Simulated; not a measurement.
# Cl6Fe2, r2SCAN: a self-consistent calculation at fixed positions

Program: an electronic-structure code (development build), plane waves with its own PAW datasets. The cell is strained, with displaced atoms. It was generated, and needn't be a real material.

## Input

Lengths are in Å, energies in eV and positions fractional. Keys for the starting density, mixing and convergence are left out.

```yaml
crystal:
  lattice:
    - [6.087326, 0.010786, 0.086411]
    - [-3.034322, 5.470734, -0.1179]
    - [0.076565, -3.733385, 5.995225]
  atoms:
    - { symbol: Cl, position: [0.086886, 0.508706, 0.231097] }
    - { symbol: Cl, position: [0.704293, 0.785708, 0.219079] }
    - { symbol: Cl, position: [0.442527, 0.162829, 0.232248] }
    - { symbol: Cl, position: [0.925431, 0.495679, 0.766269] }
    - { symbol: Cl, position: [0.280629, 0.205517, 0.770546] }
    - { symbol: Cl, position: [0.553414, 0.858851, 0.780538] }
    - { symbol: Fe, position: [0.338064, 0.661092, 0.004921], spin: -4.0 }
    - { symbol: Fe, position: [0.657806, 0.337317, 0.994152], spin: 4.0 }
kpoints:
  mp_grid: { grid: [4, 4, 3], shift: [0.5, 0.5, 0.0] }
magnetization:
  spin_polarized: true
scf:
  occupations: { method: fermi_dirac }
hamiltonian:
  pseudopotentials: { kind: paw }
  xc: r2scan
basis:
  ecutwfc: 500
```

## Result

- Free energy: -15481.3459 eV per cell, -1935.1682 eV per atom (its zero depends on the PAW datasets)
- Energy extrapolated to zero smearing: -15481.3447 eV per cell
- Valence electrons: 74
- k-points at the start of the run: 24
- Spin: collinear
- Total spin moment of the cell: about 0.0 μB

Electrons near each atom are the smooth valence density's integral over a sphere (radii in Å: Cl 1.28, Fe 1.40). The spheres may overlap, only waves up to 11 Å⁻¹ are summed, and the values aren't ionic charges. The spin moments are the program's own, from other spheres that don't overlap.

| Atom | Electrons | Spin moment, μB |
|---|---|---|
| Cl 1 | 6.19 | -0.04 |
| Cl 2 | 6.27 | -0.02 |
| Cl 3 | 6.20 | 0.01 |
| Cl 4 | 6.19 | 0.02 |
| Cl 5 | 6.25 | 0.01 |
| Cl 6 | 6.23 | 0.03 |
| Fe 7 | 15.14 | -3.92 |
| Fe 8 | 15.10 | 3.94 |

Long-wave Fourier components of the smooth valence density, as its integral over the cell times exp(-iG·r), in electrons:

| h k l | d, Å | Re | Im |
|---|---|---|---|
| 0 0 1 | 5.942 | 33.3 | 0.08 |
| 0 1 -1 | 5.274 | -17.1 | -0.22 |
| 1 0 0 | 5.121 | -18.0 | -0.84 |
| 1 -1 0 | 5.037 | -14.9 | 0.09 |
| 1 -1 1 | 4.640 | -11.1 | -0.26 |
| 0 1 0 | 4.608 | -15.8 | -0.29 |
| 1 0 -1 | 4.551 | -15.6 | -0.49 |
| 0 1 -2 | 3.504 | -13.0 | -0.09 |
| 1 0 1 | 3.438 | -13.1 | 0.60 |
| 1 -1 -1 | 3.352 | -10.6 | 1.01 |
| 1 1 -1 | 3.136 | 11.9 | 0.67 |
| 1 -2 1 | 3.124 | 10.8 | -0.54 |
| 2 -1 0 | 3.043 | 13.0 | 0.36 |
| 1 -1 2 | 3.013 | -6.49 | -0.58 |

This state isn't known to be the ground state.
